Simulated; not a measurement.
# NaF6P, r2SCAN: a self-consistent calculation at fixed positions

Program: an electronic-structure code (development build), plane waves with its own PAW datasets. The cell is strained, with displaced atoms. It was generated, and needn't be a real material.

## Input

Lengths are in Å, energies in eV and positions fractional. Keys for the starting density, mixing and convergence are left out.

```yaml
crystal:
  lattice:
    - [-0.000752, 3.875802, 3.863245]
    - [3.852816, 0.009936, 3.852556]
    - [3.855646, 3.867943, 0.007107]
  atoms:
    - { symbol: Na, position: [0.499067, 0.496766, 0.497834] }
    - { symbol: F, position: [0.797959, 0.202491, 0.198449] }
    - { symbol: F, position: [0.201612, 0.797153, 0.206566] }
    - { symbol: F, position: [0.195844, 0.798296, 0.804931] }
    - { symbol: F, position: [0.797585, 0.199337, 0.796796] }
    - { symbol: F, position: [0.202569, 0.199831, 0.798207] }
    - { symbol: F, position: [0.788673, 0.803457, 0.203564] }
    - { symbol: P, position: [0.005094, 0.005365, 0.989446] }
kpoints:
  mp_grid: { grid: [4, 4, 4], shift: [0.5, 0.0, 0.5] }
magnetization:
  spin_polarized: false
scf:
  occupations: { method: fermi_dirac }
  lower_state_search: "off"
hamiltonian:
  pseudopotentials: { kind: paw }
  xc: r2scan
basis:
  ecutwfc: 500
```

## Result

- Free energy: -7111.9577 eV per cell, -888.9947 eV per atom (its zero depends on the PAW datasets)
- Energy extrapolated to zero smearing: -7111.9577 eV per cell
- Valence electrons: 56
- k-points at the start of the run: 32
- Spin: not polarised

Electrons near each atom are the smooth valence density's integral over a sphere (radii in Å: Na 1.40, F 0.96, P 1.39). The spheres may overlap, only waves up to 11 Å⁻¹ are summed, and the values aren't ionic charges.

| Atom | Electrons |
|---|---|
| Na 1 | 8.30 |
| F 2 | 6.93 |
| F 3 | 6.90 |
| F 4 | 6.97 |
| F 5 | 6.94 |
| F 6 | 6.96 |
| F 7 | 6.90 |
| P 8 | 12.98 |

Long-wave Fourier components of the smooth valence density, as its integral over the cell times exp(-iG·r), in electrons:

| h k l | d, Å | Re | Im |
|---|---|---|---|
| 1 0 0 | 4.463 | 6.22 | 0.11 |
| 1 1 1 | 4.462 | 6.21 | -0.21 |
| 0 0 1 | 4.451 | 6.48 | -0.12 |
| 0 1 0 | 4.447 | 6.71 | -0.21 |
| 1 0 1 | 3.867 | 23.5 | 0.67 |
| 0 1 1 | 3.855 | 23.9 | 0.26 |
| 1 1 0 | 3.854 | 23.6 | 0.25 |
| 2 1 1 | 2.736 | 0.41 | 0.14 |
| 1 1 2 | 2.731 | 0.78 | 0.59 |
| 1 -1 0 | 2.729 | 0.88 | 0.19 |
| 1 0 -1 | 2.727 | 0.87 | -0.57 |
| 1 2 1 | 2.724 | 0.93 | 0.45 |
| 0 1 -1 | 2.724 | 0.78 | -0.14 |
| 2 1 2 | 2.333 | -6.80 | -0.16 |

This state isn't known to be the ground state.
